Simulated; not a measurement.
# Cs2Zr2Au2Se6, r2SCAN: a self-consistent calculation at fixed positions

Program: an electronic-structure code (development build), plane waves with its own PAW datasets. The cell is a known structure type with other elements put in, at an estimated volume. It was generated, and needn't be a real material.

## Input

Lengths are in Å, energies in eV and positions fractional. Keys for the starting density, mixing and convergence are left out.

```yaml
crystal:
  lattice:
    - [4.008896, 0.0, 0.0]
    - [2.004448, -8.135399, 0.0]
    - [0.0, 0.0, -10.492153]
  atoms:
    - { symbol: Cs, position: [0.74457, 0.51086, 0.75] }
    - { symbol: Cs, position: [0.25543, 0.48914, 0.25] }
    - { symbol: Zr, position: [0.0, 0.0, 0.0] }
    - { symbol: Zr, position: [0.0, 0.0, 0.5] }
    - { symbol: Au, position: [0.46521, 0.06958, 0.75] }
    - { symbol: Au, position: [0.53479, 0.93042, 0.25] }
    - { symbol: Se, position: [0.38538, 0.22924, 0.9511] }
    - { symbol: Se, position: [0.61462, 0.77076, 0.4511] }
    - { symbol: Se, position: [0.61462, 0.77076, 0.0489] }
    - { symbol: Se, position: [0.38538, 0.22924, 0.5489] }
    - { symbol: Se, position: [0.05833, 0.88334, 0.75] }
    - { symbol: Se, position: [0.94167, 0.11666, 0.25] }
kpoints:
  mp_grid: { grid: [5, 3, 2], shift: [0.5, 0.5, 0.5] }
magnetization:
  spin_polarized: false
scf:
  occupations: { method: fermi_dirac }
  lower_state_search: "off"
hamiltonian:
  pseudopotentials: { kind: paw }
  xc: r2scan
basis:
  ecutwfc: 500
```

## Result

- Free energy: -78971.7145 eV per cell, -6580.9762 eV per atom (its zero depends on the PAW datasets)
- Energy extrapolated to zero smearing: -78971.7105 eV per cell
- Valence electrons: 176
- k-points at the start of the run: 8
- Spin: not polarised

Electrons near each atom are the smooth valence density's integral over a sphere (radii in Å: Cs 1.40, Zr 1.40, Au 1.40, Se 1.40). The spheres may overlap, only waves up to 11 Å⁻¹ are summed, and the values aren't ionic charges.

| Atom | Electrons |
|---|---|
| Cs 1 | 6.70 |
| Cs 2 | 6.70 |
| Zr 3 | 9.75 |
| Zr 4 | 9.75 |
| Au 5 | 18.09 |
| Au 6 | 18.09 |
| Se 7 | 15.17 |
| Se 8 | 15.17 |
| Se 9 | 15.17 |
| Se 10 | 15.17 |
| Se 11 | 15.24 |
| Se 12 | 15.24 |

Long-wave Fourier components of the smooth valence density, as its integral over the cell times exp(-iG·r), in electrons:

| h k l | d, Å | Re | Im |
|---|---|---|---|
| 0 1 0 | 8.135 | 68.5 | 0.00 |
| 0 1 1 | 6.429 | 11.4 | 0.00 |
| 0 1 -1 | 6.429 | -11.4 | 0.00 |
| 0 0 2 | 5.246 | -8.18 | 0.00 |
| 0 1 2 | 4.409 | -14.6 | 0.00 |
| 0 1 -2 | 4.409 | -14.6 | 0.00 |
| 0 2 0 | 4.068 | -3.93 | 0.00 |
| 1 0 0 | 3.893 | -27.3 | 0.00 |
| 1 1 0 | 3.893 | -27.3 | 0.00 |
| 0 2 1 | 3.793 | 1.53 | 0.00 |
| 0 2 -1 | 3.793 | -1.53 | 0.00 |
| 1 0 1 | 3.649 | 16.1 | 0.00 |
| 1 0 -1 | 3.649 | -16.1 | 0.00 |
| 1 1 1 | 3.649 | -16.1 | 0.00 |

This state isn't known to be the ground state.
